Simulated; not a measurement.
# NiF6Pt, r2SCAN with spin-orbit coupling: a self-consistent calculation at fixed positions

Program: an electronic-structure code (development build), plane waves with its own PAW datasets. The cell matches entry 1536617 of the Crystallography Open Database, at 1.009 times its volume per atom.

## Input

Lengths are in Å, energies in eV and positions fractional. Keys for the starting density, mixing and convergence are left out.

```yaml
crystal:
  lattice:
    - [4.944606, 0.0, 0.0]
    - [-2.472303, 4.282159, 0.0]
    - [-2.472303, 1.427386, 4.57351]
  atoms:
    - { symbol: Ni, position: [0.5, 0.5, 0.5], spin: 2, spin_axis: [-0.45857, 0.26475, 0.8483] }
    - { symbol: F, position: [0.242, 0.118, 0.751] }
    - { symbol: F, position: [0.882, 0.373, 0.751] }
    - { symbol: F, position: [0.627, 0.758, 0.751] }
    - { symbol: F, position: [0.758, 0.882, 0.249] }
    - { symbol: F, position: [0.118, 0.627, 0.249] }
    - { symbol: F, position: [0.373, 0.242, 0.249] }
    - { symbol: Pt, position: [0.0, 0.0, 0.0] }
kpoints:
  mp_grid: { grid: [5, 5, 4], shift: [0.5, 0.5, 0.0] }
magnetization:
  noncollinear: true
  spin_orbit: true
scf:
  occupations: { method: fermi_dirac, width: 0.0315 }
hamiltonian:
  pseudopotentials: { kind: paw_fr }
  xc: r2scan
basis:
  ecutwfc: 500
```

## Result

- Free energy: -23211.1519 eV per cell, -2901.3940 eV per atom (its zero depends on the PAW datasets)
- Energy extrapolated to zero smearing: -23211.1519 eV per cell
- Valence electrons: 78
- k-points at the start of the run: 51
- Spin: spinor wavefunctions
- Total spin moment of the cell: about (-0.9, 0.5, 1.7) μB

Electrons near each atom are the smooth valence density's integral over a sphere (radii in Å: Ni 1.38, F 0.96, Pt 1.40). The spheres may overlap, only waves up to 11 Å⁻¹ are summed, and the values aren't ionic charges. The spin moments are the program's own, under a smooth weight round each atom that overlaps its neighbours', so an atom can show some of a neighbour's spin and they needn't add up to the total.

| Atom | Electrons | Spin moment (x, y, z), μB |
|---|---|---|
| Ni 1 | 17.77 | -0.78, 0.45, 1.45 |
| F 2 | 6.79 | -0.04, 0.03, 0.08 |
| F 3 | 6.79 | -0.05, 0.03, 0.08 |
| F 4 | 6.79 | -0.04, 0.03, 0.09 |
| F 5 | 6.79 | -0.04, 0.03, 0.08 |
| F 6 | 6.79 | -0.05, 0.03, 0.08 |
| F 7 | 6.79 | -0.04, 0.03, 0.09 |
| Pt 8 | 17.83 | -0.02, 0.02, 0.04 |

Long-wave Fourier components of the smooth valence density, as its integral over the cell times exp(-iG·r), in electrons:

| h k l | d, Å | Re | Im |
|---|---|---|---|
| 0 0 1 | 4.574 | -1.35 | 0.00 |
| 0 1 0 | 4.088 | -0.79 | 0.00 |
| 1 0 0 | 4.088 | -0.79 | 0.00 |
| 1 -1 -1 | 4.088 | -0.79 | 0.00 |
| 0 1 1 | 3.633 | 31.2 | 0.00 |
| 1 0 -1 | 3.633 | 31.2 | 0.00 |
| 1 -1 0 | 3.633 | 31.2 | 0.00 |
| 0 1 -1 | 2.677 | 18.1 | 0.00 |
| 1 0 1 | 2.677 | 18.1 | 0.00 |
| 1 -1 -2 | 2.677 | 18.1 | 0.00 |
| 1 1 0 | 2.472 | 7.14 | 0.00 |
| 1 -2 -1 | 2.472 | 7.14 | 0.00 |
| 2 -1 -1 | 2.472 | 7.14 | 0.00 |
| 0 1 2 | 2.310 | -4.42 | 0.00 |

This state isn't known to be the ground state.
